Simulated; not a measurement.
# Yb2Ni2Rh6, PBE: a self-consistent calculation at fixed positions

Program: an electronic-structure code (development build), plane waves with its own PAW datasets. The cell is a known structure type with other elements put in, at an estimated volume. It was generated, and needn't be a real material.

## Input

Lengths are in Å, energies in eV and positions fractional. Keys for the starting density, mixing and convergence are left out.

```yaml
crystal:
  lattice:
    - [2.87034992, 1.65720112, 4.60963314]
    - [-2.87034992, 1.65720112, 4.60963314]
    - [0.0, -3.31439109, 4.60963314]
  atoms:
    - { symbol: Yb, position: [0.25, 0.25, 0.25] }
    - { symbol: Yb, position: [0.75, 0.75, 0.75] }
    - { symbol: Ni, position: [0.0, 0.0, 0.0] }
    - { symbol: Ni, position: [0.5, 0.5, 0.5] }
    - { symbol: Rh, position: [0.7956, 0.7044, 0.25] }
    - { symbol: Rh, position: [0.25, 0.7956, 0.7044] }
    - { symbol: Rh, position: [0.7044, 0.25, 0.7956] }
    - { symbol: Rh, position: [0.2044, 0.2956, 0.75] }
    - { symbol: Rh, position: [0.75, 0.2044, 0.2956] }
    - { symbol: Rh, position: [0.2956, 0.75, 0.2044] }
kpoints:
  mp_grid: { grid: [4, 4, 4], shift: [0.5, 0.5, 0.5] }
magnetization:
  spin_polarized: true
scf:
  occupations: { method: fermi_dirac }
hamiltonian:
  pseudopotentials: { kind: paw }
  xc: pbe
basis:
  ecutwfc: 420
```

## Result

- Free energy: -77672.5771 eV per cell, -7767.2577 eV per atom (its zero depends on the PAW datasets)
- Energy extrapolated to zero smearing: -77672.2668 eV per cell
- Valence electrons: 186
- k-points at the start of the run: 10
- Spin: collinear
- Total spin moment of the cell: about 2.8 μB

Electrons near each atom are the smooth valence density's integral over a sphere (radii in Å: Yb 1.40, Ni 1.38, Rh 1.40). The spheres may overlap, only waves up to 11 Å⁻¹ are summed, and the values aren't ionic charges. The spin moments are the program's own, from other spheres that don't overlap.

| Atom | Electrons | Spin moment, μB |
|---|---|---|
| Yb 1 | 22.47 | 0.19 |
| Yb 2 | 22.47 | 0.19 |
| Ni 3 | 21.15 | 0.48 |
| Ni 4 | 21.15 | 0.48 |
| Rh 5 | 17.14 | 0.20 |
| Rh 6 | 17.14 | 0.20 |
| Rh 7 | 17.14 | 0.20 |
| Rh 8 | 17.14 | 0.20 |
| Rh 9 | 17.14 | 0.20 |
| Rh 10 | 17.14 | 0.20 |

Long-wave Fourier components of the smooth valence density, as its integral over the cell times exp(-iG·r), in electrons:

| h k l | d, Å | Re | Im |
|---|---|---|---|
| 1 1 0 | 4.037 | 16.3 | 0.00 |
| 0 1 1 | 4.037 | 16.3 | 0.00 |
| 1 0 1 | 4.037 | 16.3 | 0.00 |
| 0 1 -1 | 2.870 | 36.2 | 0.00 |
| 1 0 -1 | 2.870 | 36.2 | 0.00 |
| 1 -1 0 | 2.870 | 36.2 | 0.00 |
| 1 2 1 | 2.838 | 39.3 | 0.00 |
| 2 1 1 | 2.838 | 39.3 | 0.00 |
| 1 1 2 | 2.838 | 39.3 | 0.00 |
| 0 2 1 | 2.437 | -19.3 | 0.00 |
| 1 2 0 | 2.437 | 19.3 | 0.00 |
| 2 0 1 | 2.437 | 19.3 | 0.00 |
| 2 1 0 | 2.437 | -19.3 | 0.00 |
| 0 1 2 | 2.437 | 19.3 | 0.00 |

This state isn't known to be the ground state.
